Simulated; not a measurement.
# Sb2Au2K4, r2SCAN: a self-consistent calculation at fixed positions

Program: an electronic-structure code (development build), plane waves with its own PAW datasets. The cell is a known structure type with other elements put in, then strained and with its atoms displaced. It was generated, and needn't be a real material.

## Input

Lengths are in Å, energies in eV and positions fractional. Keys for the starting density, mixing and convergence are left out.

```yaml
crystal:
  lattice:
    - [5.000667, 3.971968, -0.056665]
    - [4.952763, -3.911602, -0.118434]
    - [0.10496, -0.046658, -6.148526]
  atoms:
    - { symbol: Sb, position: [0.231166, 0.769869, 0.745516] }
    - { symbol: Sb, position: [0.775192, 0.230361, 0.246026] }
    - { symbol: Au, position: [0.492996, 0.499431, 0.996111] }
    - { symbol: Au, position: [0.512306, 0.499542, 0.491307] }
    - { symbol: K, position: [0.683116, 0.984268, 0.742738] }
    - { symbol: K, position: [0.313664, 0.031879, 0.24104] }
    - { symbol: K, position: [0.982598, 0.678815, 0.260609] }
    - { symbol: K, position: [0.023245, 0.321657, 0.760902] }
kpoints:
  mp_grid: { grid: [3, 3, 3], shift: [0.5, 0.0, 0.0] }
magnetization:
  spin_polarized: false
scf:
  occupations: { method: gaussian, width: 0.058 }
  lower_state_search: "off"
hamiltonian:
  pseudopotentials: { kind: paw }
  xc: r2scan
basis:
  ecutwfc: 500
```

## Result

- Free energy: -45499.7778 eV per cell, -5687.4722 eV per atom (its zero depends on the PAW datasets)
- Energy extrapolated to zero smearing: -45499.7778 eV per cell
- Valence electrons: 104
- k-points at the start of the run: 14
- Spin: not polarised

Electrons near each atom are the smooth valence density's integral over a sphere (radii in Å: Sb 1.40, Au 1.40, K 1.40). The spheres may overlap, only waves up to 11 Å⁻¹ are summed, and the values aren't ionic charges.

| Atom | Electrons |
|---|---|
| Sb 1 | 13.29 |
| Sb 2 | 13.30 |
| Au 3 | 17.92 |
| Au 4 | 17.90 |
| K 5 | 7.86 |
| K 6 | 7.86 |
| K 7 | 7.86 |
| K 8 | 7.86 |

Long-wave Fourier components of the smooth valence density, as the integral over the cell of the density times exp(-iG·r), in electrons:

| h k l | d, Å | Re | Im |
|---|---|---|---|
| 1 0 0 | 6.216 | -21.1 | 0.16 |
| 0 0 1 | 6.145 | 0.07 | -0.51 |
| 0 1 0 | 6.141 | -22.1 | -0.85 |
| 1 1 0 | 4.974 | 41.1 | -0.47 |
| 0 1 1 | 4.419 | -13.1 | -0.98 |
| 1 0 1 | 4.391 | 12.6 | -2.11 |
| 1 0 -1 | 4.350 | -12.6 | -1.78 |
| 0 1 -1 | 4.272 | 13.0 | -2.06 |
| 1 -1 0 | 3.941 | 0.24 | -0.29 |
| 1 1 1 | 3.934 | -0.58 | 0.29 |
| 1 1 -1 | 3.802 | 0.41 | 0.69 |
| 1 -1 -1 | 3.341 | 16.0 | 2.81 |
| 1 -1 1 | 3.294 | -15.6 | 0.90 |
| 2 0 0 | 3.108 | 9.45 | -0.61 |

This state isn't known to be the ground state.
